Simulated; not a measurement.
# YS2Li, a composed functional: a self-consistent calculation at fixed positions

Program: an electronic-structure code (development build), plane waves with its own PAW datasets. The cell is a known structure type with other elements put in, at an estimated volume. It was generated, and needn't be a real material.

## Input

Lengths are in Å, energies in eV and positions fractional. Keys for the starting density, mixing and convergence are left out.

```yaml
crystal:
  lattice:
    - [3.655911, 0.0, 0.0]
    - [-1.827956, 3.166114, 0.0]
    - [0.0, 0.0, 6.113639]
  atoms:
    - { symbol: "Y", position: [0.0, 0.0, 0.0] }
    - { symbol: S, position: [0.3333, 0.6667, 0.25] }
    - { symbol: S, position: [0.6667, 0.3333, 0.75] }
    - { symbol: Li, position: [0.0, 0.0, 0.5] }
kpoints:
  mp_grid: { grid: [6, 6, 3], shift: [0.0, 0.0, 0.5] }
magnetization:
  spin_polarized: false
scf:
  occupations: { method: fermi_dirac }
  lower_state_search: "off"
hamiltonian:
  pseudopotentials: { kind: paw }
  xc: { exchange: r2scan, correlation: pbe }
basis:
  ecutwfc: 500
```

## Result

- Free energy: -5884.3895 eV per cell, -1471.0974 eV per atom (its zero depends on the PAW datasets)
- Energy extrapolated to zero smearing: -5884.3895 eV per cell
- Valence electrons: 26
- k-points at the start of the run: 34
- Spin: not polarised

Electrons near each atom are the smooth valence density's integral over a sphere (radii in Å: Y 1.40, S 1.32, Li 1.40). The spheres may overlap, only waves up to 11 Å⁻¹ are summed, and the values aren't ionic charges.

| Atom | Electrons |
|---|---|
| Y 1 | 9.08 |
| S 2 | 5.58 |
| S 3 | 5.58 |
| Li 4 | 2.75 |

Long-wave Fourier components of the smooth valence density, as the integral over the cell of the density times exp(-iG·r), in electrons:

| h k l | d, Å | Re | Im |
|---|---|---|---|
| 0 0 1 | 6.114 | 6.29 | 0.00 |
| 0 1 0 | 3.166 | 4.49 | 0.00 |
| 1 0 0 | 3.166 | 4.49 | 0.00 |
| 1 -1 0 | 3.166 | 4.49 | 0.00 |
| 0 0 2 | 3.057 | 1.59 | 0.00 |
| 0 1 1 | 2.812 | 7.25 | 0.00 |
| 0 1 -1 | 2.812 | -1.08 | 0.00 |
| 1 0 1 | 2.812 | -1.08 | 0.00 |
| 1 0 -1 | 2.812 | 7.25 | 0.00 |
| 1 -1 1 | 2.812 | 7.25 | 0.00 |
| 1 -1 -1 | 2.812 | -1.08 | 0.00 |
| 0 1 2 | 2.199 | 6.36 | 0.00 |
| 0 1 -2 | 2.199 | 6.03 | 0.00 |
| 1 0 2 | 2.199 | 6.03 | 0.00 |

This state isn't known to be the ground state.
